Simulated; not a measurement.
# SnSe4Pb2, PBE: a self-consistent calculation at fixed positions

Program: an electronic-structure code (development build), plane waves with its own PAW datasets. The cell is a crystal's, with a point defect. It was generated, and needn't be a real material.

## Input

Lengths are in Å, energies in eV and positions fractional. Keys for the starting density, mixing and convergence are left out.

```yaml
crystal:
  lattice:
    - [0.003983, 6.165594, -0.003407]
    - [6.167293, 0.003983, -0.012425]
    - [3.097808, 3.088126, -6.066582]
  atoms:
    - { symbol: Sn, position: [0.465288, 0.48184, 0.00221] }
    - { symbol: Se, position: [0.348451, 0.377754, 0.736139] }
    - { symbol: Se, position: [0.621062, 0.08147, 0.265589] }
    - { symbol: Se, position: [0.834739, 0.861762, 0.682486] }
    - { symbol: Se, position: [0.088242, 0.603925, 0.249923] }
    - { symbol: Pb, position: [0.760159, 0.281794, 0.492772] }
    - { symbol: Pb, position: [0.23205, 0.781885, 0.502633] }
kpoints:
  mp_grid: { grid: [4, 4, 3], shift: [0.0, 0.0, 0.5] }
magnetization:
  spin_polarized: false
scf:
  occupations: { method: fermi_dirac }
  lower_state_search: "off"
hamiltonian:
  pseudopotentials: { kind: paw }
  xc: pbe
total_charge: -2
basis:
  ecutwfc: 420
```

## Result

- Free energy: -51696.4798 eV per cell, -7385.2114 eV per atom (its zero depends on the PAW datasets)
- Energy extrapolated to zero smearing: -51696.4454 eV per cell
- Valence electrons: 108
- k-points at the start of the run: 26
- Spin: not polarised

Electrons near each atom are the smooth valence density's integral over a sphere (radii in Å: Sn 1.40, Se 1.40, Pb 1.40). The spheres may overlap, only waves up to 11 Å⁻¹ are summed, and the values aren't ionic charges.

| Atom | Electrons |
|---|---|
| Sn 1 | 12.33 |
| Se 2 | 15.18 |
| Se 3 | 15.19 |
| Se 4 | 15.36 |
| Se 5 | 15.36 |
| Pb 6 | 12.43 |
| Pb 7 | 12.36 |

Long-wave Fourier components of the smooth valence density, as its integral over the cell times exp(-iG·r), in electrons:

| h k l | d, Å | Re | Im |
|---|---|---|---|
| 0 0 1 | 6.059 | -20.0 | -1.78 |
| 0 1 1 | 5.505 | -14.6 | -6.84 |
| 1 0 1 | 5.498 | -11.1 | -10.8 |
| 1 0 0 | 5.493 | -8.52 | 0.57 |
| 0 1 0 | 5.487 | -11.3 | 1.32 |
| 1 1 1 | 4.363 | -6.96 | 1.56 |
| 1 -1 0 | 4.357 | -9.02 | 3.24 |
| 1 1 2 | 3.547 | 46.6 | -39.1 |
| 1 -1 -1 | 3.541 | 23.6 | -42.9 |
| 1 1 0 | 3.534 | 12.1 | 46.1 |
| 1 -1 1 | 3.534 | 19.0 | 49.9 |
| 0 1 2 | 3.385 | 1.15 | -2.48 |
| 1 0 2 | 3.380 | -2.81 | -5.59 |
| 1 0 -1 | 3.377 | -13.8 | -3.36 |

This state isn't known to be the ground state.
